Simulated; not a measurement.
# Ir4Th2, PBEsol: a self-consistent calculation at fixed positions

Program: an electronic-structure code (development build), plane waves with its own PAW datasets. The cell is a known structure type with other elements put in, at an estimated volume. It was generated, and needn't be a real material.

## Input

Lengths are in Å, energies in eV and positions fractional. Keys for the starting density, mixing and convergence are left out.

```yaml
crystal:
  lattice:
    - [0.0, 3.900121, 3.900121]
    - [3.900121, 0.0, 3.900121]
    - [3.900121, 3.900121, 0.0]
  atoms:
    - { symbol: Ir, position: [0.625, 0.625, 0.625] }
    - { symbol: Ir, position: [0.125, 0.625, 0.625] }
    - { symbol: Ir, position: [0.625, 0.625, 0.125] }
    - { symbol: Ir, position: [0.625, 0.125, 0.625] }
    - { symbol: Th, position: [0.0, 0.0, 0.0] }
    - { symbol: Th, position: [0.25, 0.25, 0.25] }
kpoints:
  mp_grid: { grid: [4, 4, 4], shift: [0.0, 0.0, 0.0] }
magnetization:
  spin_polarized: false
scf:
  occupations: { method: fermi_dirac }
  lower_state_search: "off"
hamiltonian:
  pseudopotentials: { kind: paw }
  xc: pbesol
basis:
  ecutwfc: 420
```

## Result

- Free energy: -73312.8753 eV per cell, -12218.8126 eV per atom (its zero depends on the PAW datasets)
- Energy extrapolated to zero smearing: -73312.7689 eV per cell
- Valence electrons: 92
- k-points at the start of the run: 8
- Spin: not polarised

Electrons near each atom are the smooth valence density's integral over a sphere (radii in Å: Ir 1.40, Th 1.40). The spheres may overlap, only waves up to 11 Å⁻¹ are summed, and the values aren't ionic charges.

| Atom | Electrons |
|---|---|
| Ir 1 | 16.01 |
| Ir 2 | 16.01 |
| Ir 3 | 16.01 |
| Ir 4 | 16.01 |
| Th 5 | 8.63 |
| Th 6 | 8.63 |

Long-wave Fourier components of the smooth valence density, as its integral over the cell times exp(-iG·r), in electrons:

| h k l | d, Å | Re | Im |
|---|---|---|---|
| 0 1 0 | 4.503 | -11.8 | 11.8 |
| 1 0 0 | 4.503 | -11.8 | 11.8 |
| 1 1 1 | 4.503 | -11.8 | -11.8 |
| 0 0 1 | 4.503 | -11.8 | 11.8 |
| 1 1 2 | 2.758 | 6.13 | 0.00 |
| 1 2 1 | 2.758 | 6.13 | 0.00 |
| 1 -1 0 | 2.758 | 6.13 | 0.00 |
| 2 1 1 | 2.758 | 6.13 | 0.00 |
| 0 1 -1 | 2.758 | 6.13 | 0.00 |
| 1 0 -1 | 2.758 | 6.13 | 0.00 |
| 0 2 1 | 2.352 | 12.5 | 12.5 |
| 1 2 2 | 2.352 | 12.5 | -12.5 |
| 2 0 1 | 2.352 | 12.5 | 12.5 |
| 2 1 2 | 2.352 | 12.5 | -12.5 |

This state isn't known to be the ground state.
